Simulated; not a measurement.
# CuN, HSE06: a self-consistent calculation at fixed positions

Program: an electronic-structure code (development build), plane waves with its own PAW datasets. The cell is a known structure type with other elements put in, at an estimated volume. It was generated, and needn't be a real material.

## Input

Lengths are in Å, energies in eV and positions fractional. Keys for the starting density, mixing and convergence are left out.

```yaml
crystal:
  lattice:
    - [0.0, 2.11581, 2.11581]
    - [2.11581, 0.0, 2.11581]
    - [2.11581, 2.11581, 0.0]
  atoms:
    - { symbol: Cu, position: [0.0, 0.0, 0.0], spin: 1.0 }
    - { symbol: "N", position: [0.5, 0.5, 0.5] }
kpoints:
  mp_grid: { grid: [7, 7, 7], shift: [0, 0, 0] }
magnetization:
  spin_polarized: true
scf:
  occupations: { method: fermi_dirac }
hamiltonian:
  pseudopotentials: { kind: paw }
  xc: hse06
basis:
  ecutwfc: 420
```

## Result

- Free energy: -7005.1709 eV per cell, -3502.5854 eV per atom (its zero depends on the PAW datasets)
- Energy extrapolated to zero smearing: -7005.1545 eV per cell
- Valence electrons: 24
- k-points at the start of the run: 20
- Spin: collinear
- Total spin moment of the cell: about 0.1 μB

Electrons near each atom are the smooth valence density's integral over a sphere (radii in Å: Cu 1.40, N 1.02). The spheres may overlap, only waves up to 11 Å⁻¹ are summed, and the values aren't ionic charges. The spin moments are the program's own, from other spheres that don't overlap.

| Atom | Electrons | Spin moment, μB |
|---|---|---|
| Cu 1 | 18.85 | 0.03 |
| N 2 | 4.68 | 0.05 |

Long-wave Fourier components of the smooth valence density, as its integral over the cell times exp(-iG·r), in electrons:

| h k l | d, Å | Re | Im |
|---|---|---|---|
| 0 0 1 | 2.443 | 10.3 | 0.00 |
| 0 1 0 | 2.443 | 10.3 | 0.00 |
| 1 0 0 | 2.443 | 10.3 | 0.00 |
| 1 1 1 | 2.443 | 10.3 | 0.00 |
| 0 1 1 | 2.116 | 14.1 | 0.00 |
| 1 0 1 | 2.116 | 14.1 | 0.00 |
| 1 1 0 | 2.116 | 14.1 | 0.00 |
| 0 1 -1 | 1.496 | 9.58 | 0.00 |
| 1 0 -1 | 1.496 | 9.58 | 0.00 |
| 1 1 2 | 1.496 | 9.58 | 0.00 |
| 1 2 1 | 1.496 | 9.58 | 0.00 |
| 1 -1 0 | 1.496 | 9.58 | 0.00 |
| 2 1 1 | 1.496 | 9.58 | 0.00 |
| 0 1 2 | 1.276 | 6.37 | 0.00 |

This state isn't known to be the ground state.
